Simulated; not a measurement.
# Co2Mn2O8, r2SCAN +U: a self-consistent calculation at fixed positions

Program: an electronic-structure code (development build), plane waves with its own PAW datasets. The cell is a known structure type with other elements put in, at an estimated volume. It was generated, and needn't be a real material.

## Input

Lengths are in Å, energies in eV and positions fractional. Keys for the starting density, mixing and convergence are left out.

```yaml
crystal:
  lattice:
    - [0.0, 3.70837186, 0.0]
    - [5.99877877, -1.85418593, 0.0]
    - [1.94769168, 0.0, -6.13991273]
  atoms:
    - { symbol: Co, position: [0.1947, 0.3894, 0.1998] }
    - { symbol: Co, position: [0.8053, 0.6106, 0.8002] }
    - { symbol: Mn, position: [0.1026, 0.2052, 0.7678] }
    - { symbol: Mn, position: [0.8974, 0.7948, 0.2322] }
    - { symbol: O, position: [0.263, 0.526, 0.857] }
    - { symbol: O, position: [0.737, 0.474, 0.143] }
    - { symbol: O, position: [0.36, 0.72, 0.202] }
    - { symbol: O, position: [0.64, 0.28, 0.798] }
    - { symbol: O, position: [0.059, 0.118, 0.133] }
    - { symbol: O, position: [0.941, 0.882, 0.867] }
    - { symbol: O, position: [0.137, 0.274, 0.488] }
    - { symbol: O, position: [0.863, 0.726, 0.512] }
kpoints:
  mp_grid: { grid: [5, 3, 3], shift: [0.5, 0.0, 0.5] }
magnetization:
  spin_polarized: false
scf:
  occupations: { method: fermi_dirac }
  lower_state_search: "off"
hamiltonian:
  pseudopotentials: { kind: paw }
  xc: r2scan
  hubbard:
    projectors: all-electron-ortho-atomic
    sites:
      - { species: Co, l: d, u_eff: 5.38 }
      - { species: Mn, l: d, u_eff: 3.92 }
basis:
  ecutwfc: 500
```

## Result

- Free energy: -22596.7637 eV per cell, -1883.0636 eV per atom (its zero depends on the PAW datasets)
- Energy extrapolated to zero smearing: -22596.6500 eV per cell
- Valence electrons: 112
- k-points at the start of the run: 23
- Spin: not polarised

Electrons near each atom are the smooth valence density's integral over a sphere (radii in Å: Co 1.39, Mn 1.40, O 0.95). The spheres may overlap, only waves up to 11 Å⁻¹ are summed, and the values aren't ionic charges.

| Atom | Electrons |
|---|---|
| Co 1 | 17.77 |
| Co 2 | 17.77 |
| Mn 3 | 15.56 |
| Mn 4 | 15.56 |
| O 5 | 5.66 |
| O 6 | 5.66 |
| O 7 | 5.63 |
| O 8 | 5.63 |
| O 9 | 5.67 |
| O 10 | 5.67 |
| O 11 | 5.68 |
| O 12 | 5.68 |

Eigenvalues of the Hubbard occupation matrices (for one spin):

- Co 1 3d: 0.29 0.33 0.97 0.98 0.98
- Co 2 3d: 0.29 0.33 0.97 0.98 0.98
- Mn 3 3d: 0.31 0.35 0.38 0.64 0.89
- Mn 4 3d: 0.31 0.35 0.38 0.64 0.89

Long-wave Fourier components of the smooth valence density, as its integral over the cell times exp(-iG·r), in electrons:

| h k l | d, Å | Re | Im |
|---|---|---|---|
| 0 0 1 | 6.140 | 19.3 | 0.00 |
| 0 1 0 | 5.718 | -22.6 | 0.00 |
| 0 1 1 | 5.007 | 2.13 | 0.00 |
| 0 1 -1 | 3.668 | -13.4 | 0.00 |
| 1 0 0 | 3.527 | 34.9 | 0.00 |
| 1 -1 0 | 3.527 | 34.9 | 0.00 |
| 1 0 1 | 3.190 | -10.7 | 0.00 |
| 1 -1 -1 | 3.190 | -10.7 | 0.00 |
| 0 1 2 | 3.127 | 5.03 | 0.00 |
| 0 0 2 | 3.070 | -41.7 | 0.00 |
| 0 2 1 | 2.956 | 37.5 | 0.00 |
| 1 0 -1 | 2.942 | 14.4 | 0.00 |
| 1 -1 1 | 2.942 | 14.4 | 0.00 |
| 0 2 0 | 2.859 | -19.6 | 0.00 |

A later search on this cell and these settings reached a state 1.2 meV per atom lower, so the state above isn't the ground state.
